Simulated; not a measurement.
# TaF6Cs2Si, LDA: a self-consistent calculation at fixed positions

Program: an electronic-structure code (development build), plane waves with its own PAW datasets. The cell is a known structure type with other elements put in, at an estimated volume. It was generated, and needn't be a real material.

## Input

Lengths are in Å, energies in eV and positions fractional. Keys for the starting density, mixing and convergence are left out.

```yaml
crystal:
  lattice:
    - [0.0, 4.584994, 4.584994]
    - [4.584994, 0.0, 4.584994]
    - [4.584994, 4.584994, 0.0]
  atoms:
    - { symbol: Ta, position: [0.0, 0.0, 0.0] }
    - { symbol: F, position: [0.79, 0.21, 0.21] }
    - { symbol: F, position: [0.21, 0.79, 0.21] }
    - { symbol: F, position: [0.21, 0.79, 0.79] }
    - { symbol: F, position: [0.79, 0.21, 0.79] }
    - { symbol: F, position: [0.21, 0.21, 0.79] }
    - { symbol: F, position: [0.79, 0.79, 0.21] }
    - { symbol: Cs, position: [0.25, 0.25, 0.25] }
    - { symbol: Cs, position: [0.75, 0.75, 0.75] }
    - { symbol: Si, position: [0.5, 0.5, 0.5] }
kpoints:
  mp_grid: { grid: [4, 4, 4], shift: [0.0, 0.0, 0.0] }
magnetization:
  spin_polarized: false
scf:
  occupations: { method: tetrahedron }
  lower_state_search: "off"
hamiltonian:
  pseudopotentials: { kind: paw }
  xc: lda
basis:
  ecutwfc: 420
```

## Result

- Free energy: -26068.4426 eV per cell, -2606.8443 eV per atom (its zero depends on the PAW datasets)
- Valence electrons: 77
- k-points at the start of the run: 8
- Spin: not polarised

Electrons near each atom are the smooth valence density's integral over a sphere (radii in Å: Ta 1.40, F 0.96, Cs 1.40, Si 1.40). The spheres may overlap, only waves up to 11 Å⁻¹ are summed, and the values aren't ionic charges.

| Atom | Electrons |
|---|---|
| Ta 1 | 12.28 |
| F 2 | 6.72 |
| F 3 | 6.72 |
| F 4 | 6.72 |
| F 5 | 6.72 |
| F 6 | 6.72 |
| F 7 | 6.72 |
| Cs 8 | 6.68 |
| Cs 9 | 6.68 |
| Si 10 | 2.70 |

Long-wave Fourier components of the smooth valence density, as its integral over the cell times exp(-iG·r), in electrons:

| h k l | d, Å | Re | Im |
|---|---|---|---|
| 0 0 1 | 5.294 | 16.9 | 0.00 |
| 0 1 0 | 5.294 | 16.9 | 0.00 |
| 1 0 0 | 5.294 | 16.9 | 0.00 |
| 1 1 1 | 5.294 | 16.9 | 0.00 |
| 0 1 1 | 4.585 | 14.9 | 0.00 |
| 1 0 1 | 4.585 | 14.9 | 0.00 |
| 1 1 0 | 4.585 | 14.9 | 0.00 |
| 1 2 1 | 3.242 | 6.62 | 0.00 |
| 2 1 1 | 3.242 | 6.62 | 0.00 |
| 0 1 -1 | 3.242 | 6.62 | 0.00 |
| 1 0 -1 | 3.242 | 6.62 | 0.00 |
| 1 1 2 | 3.242 | 6.62 | 0.00 |
| 1 -1 0 | 3.242 | 6.62 | 0.00 |
| 0 1 2 | 2.765 | 3.19 | 0.00 |

This state isn't known to be the ground state.
